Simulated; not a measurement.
# Si2Lu2Au2, a composed functional: a self-consistent calculation at fixed positions

Program: an electronic-structure code (development build), plane waves with its own PAW datasets. The cell is a known structure type with other elements put in, then strained and with its atoms displaced. It was generated, and needn't be a real material.

## Input

Lengths are in Å, energies in eV and positions fractional. Keys for the starting density, mixing and convergence are left out.

```yaml
crystal:
  lattice:
    - [4.22436, -0.064772, 0.004759]
    - [-2.168275, 3.774282, -0.020105]
    - [0.007734, -0.033261, 7.025915]
  atoms:
    - { symbol: Si, position: [0.393537, 0.602832, 0.30908] }
    - { symbol: Si, position: [0.778476, 0.430233, 0.843264] }
    - { symbol: Lu, position: [0.944034, 0.016032, 0.989334] }
    - { symbol: Lu, position: [0.024018, 0.064181, 0.514549] }
    - { symbol: Au, position: [0.305496, 0.755151, 0.709837] }
    - { symbol: Au, position: [0.788057, 0.386582, 0.211851] }
kpoints:
  mp_grid: { grid: [3, 3, 2], shift: [0, 0, 0] }
magnetization:
  spin_polarized: false
scf:
  occupations: { method: gaussian, width: 0.0718 }
hamiltonian:
  pseudopotentials: { kind: paw }
  xc:
    exchange: pbe
    correlation: pbe
    exx: { coeff: 0.348, omega: 0.265 }
basis:
  ecutwfc: 420
```

## Result

The hybrid ran on the mesh above. Its free energy and density were then corrected to a 5×5×3 mesh, by adding the change that a PBE run showed between the two meshes.

- Free energy: -57044.9877 eV per cell, -9507.4980 eV per atom (its zero depends on the PAW datasets)
- Valence electrons: 96
- k-points at the start of the run: 10
- Spin: not polarised

Electrons near each atom are the smooth valence density's integral over a sphere (radii in Å: Si 1.40, Lu 1.40, Au 1.40). The spheres may overlap, only waves up to 11 Å⁻¹ are summed, and the values aren't ionic charges.

| Atom | Electrons |
|---|---|
| Si 1 | 3.75 |
| Si 2 | 4.06 |
| Lu 3 | 23.19 |
| Lu 4 | 23.04 |
| Au 5 | 18.31 |
| Au 6 | 18.31 |

Long-wave Fourier components of the smooth valence density, as the integral over the cell of the density times exp(-iG·r), in electrons:

| h k l | d, Å | Re | Im |
|---|---|---|---|
| 0 0 1 | 7.026 | 0.44 | 3.26 |
| 0 1 0 | 3.740 | 23.7 | -4.37 |
| 1 -1 0 | 3.726 | 10.9 | 9.78 |
| 1 0 0 | 3.631 | 34.2 | 4.81 |
| 0 0 2 | 3.513 | 11.7 | -10.8 |
| 0 1 -1 | 3.315 | 17.1 | -13.0 |
| 1 -1 1 | 3.301 | -10.9 | -0.43 |
| 0 1 1 | 3.289 | -19.5 | 11.9 |
| 1 -1 -1 | 3.283 | 8.31 | -0.56 |
| 1 0 -1 | 3.229 | -19.6 | 18.8 |
| 1 0 1 | 3.222 | 22.6 | 12.7 |
| 0 1 -2 | 2.573 | 35.4 | -12.6 |
| 1 -1 2 | 2.564 | 42.7 | 20.0 |
| 0 1 2 | 2.549 | 37.0 | -8.71 |

This state isn't known to be the ground state.
